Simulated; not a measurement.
# SnNi2Cu, r2SCAN with spin-orbit coupling: a self-consistent calculation at fixed positions

Program: an electronic-structure code (development build), plane waves with its own PAW datasets. The cell is strained, with displaced atoms. It was generated, and needn't be a real material.

## Input

Lengths are in Å, energies in eV and positions fractional. Keys for the starting density, mixing and convergence are left out.

```yaml
crystal:
  lattice:
    - [0.002229, 2.96192, 2.974383]
    - [2.963054, 0.005419, 2.971192]
    - [2.953641, 2.949317, 0.014832]
  atoms:
    - { symbol: Sn, position: [0.53062, 0.458946, 0.512554] }
    - { symbol: Ni, position: [0.26417, 0.234269, 0.227], spin: 2, spin_axis: [0.70762, 0.70658, 0.00355] }
    - { symbol: Ni, position: [0.743622, 0.742032, 0.748287], spin: 2, spin_axis: [0.70762, 0.70658, 0.00355] }
    - { symbol: Cu, position: [0.963678, 0.986068, 0.005393], spin: 1, spin_axis: [0.70762, 0.70658, 0.00355] }
kpoints:
  mp_grid: { grid: [5, 5, 5], shift: [0.5, 0.5, 0.0] }
magnetization:
  noncollinear: true
  spin_orbit: true
scf:
  occupations: { method: fermi_dirac, width: 0.0136 }
hamiltonian:
  pseudopotentials: { kind: paw_fr }
  xc: r2scan
basis:
  ecutwfc: 500
```

## Result

- Free energy: -24345.6217 eV per cell, -6086.4054 eV per atom (its zero depends on the PAW datasets)
- Energy extrapolated to zero smearing: -24345.6206 eV per cell
- Valence electrons: 69
- k-points at the start of the run: 125
- Spin: spinor wavefunctions
- Total spin moment of the cell: about (0.0, 0.0, 0.0) μB

Electrons near each atom are the smooth valence density's integral over a sphere (radii in Å: Sn 1.40, Ni 1.38, Cu 1.40). The spheres may overlap, only waves up to 11 Å⁻¹ are summed, and the values aren't ionic charges. The spin moments are the program's own, under a smooth weight round each atom that overlaps its neighbours', so an atom can show some of a neighbour's spin and they needn't add up to the total.

| Atom | Electrons | Spin moment (x, y, z), μB |
|---|---|---|
| Sn 1 | 12.71 | 0.00, 0.00, 0.00 |
| Ni 2 | 17.94 | 0.01, 0.01, 0.00 |
| Ni 3 | 17.96 | 0.01, 0.01, 0.00 |
| Cu 4 | 18.91 | 0.00, 0.00, 0.00 |

Long-wave Fourier components of the smooth valence density, as the integral over the cell of the density times exp(-iG·r), in electrons:

| h k l | d, Å | Re | Im |
|---|---|---|---|
| 1 1 1 | 3.425 | 4.97 | 4.32 |
| 1 0 0 | 3.421 | 4.24 | 5.27 |
| 0 1 0 | 3.417 | 7.31 | -0.91 |
| 0 0 1 | 3.402 | 8.32 | 0.34 |
| 1 1 0 | 2.965 | -5.29 | 3.71 |
| 0 1 1 | 2.957 | -4.33 | -1.89 |
| 1 0 1 | 2.953 | -5.14 | -0.82 |
| 2 1 1 | 2.099 | 37.4 | 6.89 |
| 1 2 1 | 2.098 | 37.7 | 9.98 |
| 1 -1 0 | 2.092 | 38.2 | -2.88 |
| 1 0 -1 | 2.090 | 38.3 | 0.23 |
| 1 1 2 | 2.087 | 38.0 | 6.80 |
| 0 1 -1 | 2.086 | 38.6 | 3.16 |
| 2 2 1 | 1.792 | 3.87 | 5.56 |

This state isn't known to be the ground state.
